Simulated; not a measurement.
# ZrRh3, HSE06: a self-consistent calculation at fixed positions

Program: an electronic-structure code (development build), plane waves with its own PAW datasets. The cell matches entry 1537867 of the Crystallography Open Database, at 0.989 times its volume per atom.

## Input

Lengths are in Å, energies in eV and positions fractional. Keys for the starting density, mixing and convergence are left out.

```yaml
crystal:
  lattice:
    - [3.91189215, 0.0, 0.0]
    - [0.0, 3.91189215, 0.0]
    - [0.0, 0.0, 3.91189215]
  atoms:
    - { symbol: Zr, position: [0.0, 0.0, 0.0] }
    - { symbol: Rh, position: [0.0, 0.5, 0.5], spin: 1.0 }
    - { symbol: Rh, position: [0.5, 0.0, 0.5], spin: 1.0 }
    - { symbol: Rh, position: [0.5, 0.5, 0.0], spin: 1.0 }
kpoints:
  mp_grid: { grid: [5, 5, 5], shift: [0, 0, 0] }
magnetization:
  spin_polarized: true
scf:
  occupations: { method: cold, width: 0.0922 }
hamiltonian:
  pseudopotentials: { kind: paw }
  xc: hse06
basis:
  ecutwfc: 420
```

## Result

- Free energy: -23403.5905 eV per cell, -5850.8976 eV per atom (its zero depends on the PAW datasets)
- Energy extrapolated to zero smearing: -23403.5933 eV per cell
- Valence electrons: 63
- k-points at the start of the run: 10
- Spin: collinear
- Total spin moment of the cell: about -0.2 μB

Electrons near each atom are the smooth valence density's integral over a sphere (radii in Å: Zr 1.40, Rh 1.40). The spheres may overlap, only waves up to 11 Å⁻¹ are summed, and the values aren't ionic charges. The spin moments are the program's own, from other spheres that don't overlap.

| Atom | Electrons | Spin moment, μB |
|---|---|---|
| Zr 1 | 10.20 | -0.03 |
| Rh 2 | 16.48 | -0.03 |
| Rh 3 | 16.48 | -0.03 |
| Rh 4 | 16.48 | -0.03 |

Long-wave Fourier components of the smooth valence density, as its integral over the cell times exp(-iG·r), in electrons:

| h k l | d, Å | Re | Im |
|---|---|---|---|
| 0 0 1 | 3.912 | -5.22 | 0.00 |
| 0 1 0 | 3.912 | -5.22 | 0.00 |
| 1 0 0 | 3.912 | -5.22 | 0.00 |
| 0 1 1 | 2.766 | -4.65 | 0.00 |
| 0 1 -1 | 2.766 | -4.65 | 0.00 |
| 1 0 1 | 2.766 | -4.65 | 0.00 |
| 1 0 -1 | 2.766 | -4.65 | 0.00 |
| 1 1 0 | 2.766 | -4.65 | 0.00 |
| 1 -1 0 | 2.766 | -4.65 | 0.00 |
| 1 1 1 | 2.259 | 27.5 | 0.00 |
| 1 1 -1 | 2.259 | 27.5 | 0.00 |
| 1 -1 1 | 2.259 | 27.5 | 0.00 |
| 1 -1 -1 | 2.259 | 27.5 | 0.00 |
| 0 0 2 | 1.956 | 22.2 | 0.00 |

This state isn't known to be the ground state.
